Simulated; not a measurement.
# Cd2Br4, PBE: a self-consistent calculation at fixed positions

Program: an electronic-structure code (development build), plane waves with its own PAW datasets. The cell is strained, with displaced atoms. It was generated, and needn't be a real material.

## Input

Lengths are in Å, energies in eV and positions fractional. Keys for the starting density, mixing and convergence are left out.

```yaml
crystal:
  lattice:
    - [5.923542, 3.141951, -0.225077]
    - [-2.046893, 3.267315, -0.048945]
    - [-0.102561, -2.326464, 5.924211]
  atoms:
    - { symbol: Cd, position: [0.967281, 0.958127, 0.987312] }
    - { symbol: Cd, position: [0.495088, 0.516262, 0.975003] }
    - { symbol: Br, position: [0.121517, 0.379764, 0.730735] }
    - { symbol: Br, position: [0.62044, 0.887152, 0.73545] }
    - { symbol: Br, position: [0.386093, 0.100242, 0.257123] }
    - { symbol: Br, position: [0.895509, 0.596225, 0.238031] }
kpoints:
  mp_grid: { grid: [3, 5, 3], shift: [0.0, 0.0, 0.0] }
magnetization:
  spin_polarized: false
scf:
  occupations: { method: fermi_dirac }
  lower_state_search: "off"
hamiltonian:
  pseudopotentials: { kind: paw }
  xc: pbe
basis:
  ecutwfc: 420
```

## Result

- Free energy: -27645.6702 eV per cell, -4607.6117 eV per atom (its zero depends on the PAW datasets)
- Energy extrapolated to zero smearing: -27645.6702 eV per cell
- Valence electrons: 68
- k-points at the start of the run: 23
- Spin: not polarised

Electrons near each atom are the smooth valence density's integral over a sphere (radii in Å: Cd 1.40, Br 1.40). The spheres may overlap, only waves up to 11 Å⁻¹ are summed, and the values aren't ionic charges.

| Atom | Electrons |
|---|---|
| Cd 1 | 18.82 |
| Cd 2 | 18.73 |
| Br 3 | 6.15 |
| Br 4 | 6.22 |
| Br 5 | 6.11 |
| Br 6 | 6.19 |

Long-wave Fourier components of the smooth valence density, as its integral over the cell times exp(-iG·r), in electrons:

| h k l | d, Å | Re | Im |
|---|---|---|---|
| 1 0 0 | 6.476 | -0.18 | 2.77 |
| 0 0 1 | 5.850 | 34.0 | 4.07 |
| 1 0 -1 | 5.016 | 0.60 | 4.91 |
| 1 0 1 | 3.881 | -0.24 | 1.75 |
| 0 1 -1 | 3.685 | -0.10 | 6.82 |
| 0 1 0 | 3.621 | -0.38 | 5.20 |
| 1 -1 0 | 3.384 | 26.3 | 1.31 |
| 2 0 0 | 3.238 | 28.5 | 6.35 |
| 1 1 -1 | 3.211 | 27.8 | 2.11 |
| 2 0 -1 | 3.195 | 14.5 | 4.95 |
| 1 -1 1 | 3.194 | 14.8 | 4.76 |
| 1 1 0 | 2.976 | 14.0 | 4.87 |
| 1 0 -2 | 2.961 | 0.20 | 5.17 |
| 0 0 2 | 2.925 | 14.9 | 4.89 |

This state isn't known to be the ground state.
